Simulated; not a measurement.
# ZrRb2Cl6, PBE: a self-consistent calculation at fixed positions

Program: an electronic-structure code (development build), plane waves with its own PAW datasets. The cell matches entry 1010195 of the Crystallography Open Database, at 0.985 times its volume per atom.

## Input

Lengths are in Å, energies in eV and positions fractional. Keys for the starting density, mixing and convergence are left out.

```yaml
crystal:
  lattice:
    - [0.0, 5.063867, 5.063867]
    - [5.063867, 0.0, 5.063867]
    - [5.063867, 5.063867, 0.0]
  atoms:
    - { symbol: Zr, position: [0.0, 0.0, 0.0] }
    - { symbol: Rb, position: [0.25, 0.25, 0.25] }
    - { symbol: Rb, position: [0.75, 0.75, 0.75] }
    - { symbol: Cl, position: [0.76, 0.24, 0.24] }
    - { symbol: Cl, position: [0.24, 0.76, 0.24] }
    - { symbol: Cl, position: [0.24, 0.76, 0.76] }
    - { symbol: Cl, position: [0.76, 0.24, 0.76] }
    - { symbol: Cl, position: [0.24, 0.24, 0.76] }
    - { symbol: Cl, position: [0.76, 0.76, 0.24] }
kpoints:
  mp_grid: { grid: [3, 3, 3], shift: [0.0, 0.0, 0.0] }
magnetization:
  spin_polarized: false
scf:
  occupations: { method: cold, width: 0.0859 }
  lower_state_search: "off"
hamiltonian:
  pseudopotentials: { kind: paw }
  xc: pbe
basis:
  ecutwfc: 420
```

## Result

- Free energy: -17213.1908 eV per cell, -1912.5768 eV per atom (its zero depends on the PAW datasets)
- Energy extrapolated to zero smearing: -17213.1908 eV per cell
- Valence electrons: 72
- k-points at the start of the run: 4
- Spin: not polarised

Electrons near each atom are the smooth valence density's integral over a sphere (radii in Å: Zr 1.40, Rb 1.40, Cl 1.28). The spheres may overlap, only waves up to 11 Å⁻¹ are summed, and the values aren't ionic charges.

| Atom | Electrons |
|---|---|
| Zr 1 | 10.12 |
| Rb 2 | 7.43 |
| Rb 3 | 7.43 |
| Cl 4 | 6.26 |
| Cl 5 | 6.26 |
| Cl 6 | 6.26 |
| Cl 7 | 6.26 |
| Cl 8 | 6.26 |
| Cl 9 | 6.26 |

Long-wave Fourier components of the smooth valence density, as its integral over the cell times exp(-iG·r), in electrons:

| h k l | d, Å | Re | Im |
|---|---|---|---|
| 0 0 1 | 5.847 | 11.7 | 0.00 |
| 0 1 0 | 5.847 | 11.7 | 0.00 |
| 1 0 0 | 5.847 | 11.7 | 0.00 |
| 1 1 1 | 5.847 | 11.7 | 0.00 |
| 0 1 1 | 5.064 | 7.07 | 0.00 |
| 1 0 1 | 5.064 | 7.07 | 0.00 |
| 1 1 0 | 5.064 | 7.07 | 0.00 |
| 0 1 -1 | 3.581 | 8.45 | 0.00 |
| 1 0 -1 | 3.581 | 8.45 | 0.00 |
| 1 1 2 | 3.581 | 8.45 | 0.00 |
| 1 2 1 | 3.581 | 8.45 | 0.00 |
| 1 -1 0 | 3.581 | 8.45 | 0.00 |
| 2 1 1 | 3.581 | 8.45 | 0.00 |
| 0 1 2 | 3.054 | 5.44 | 0.00 |

This state isn't known to be the ground state.
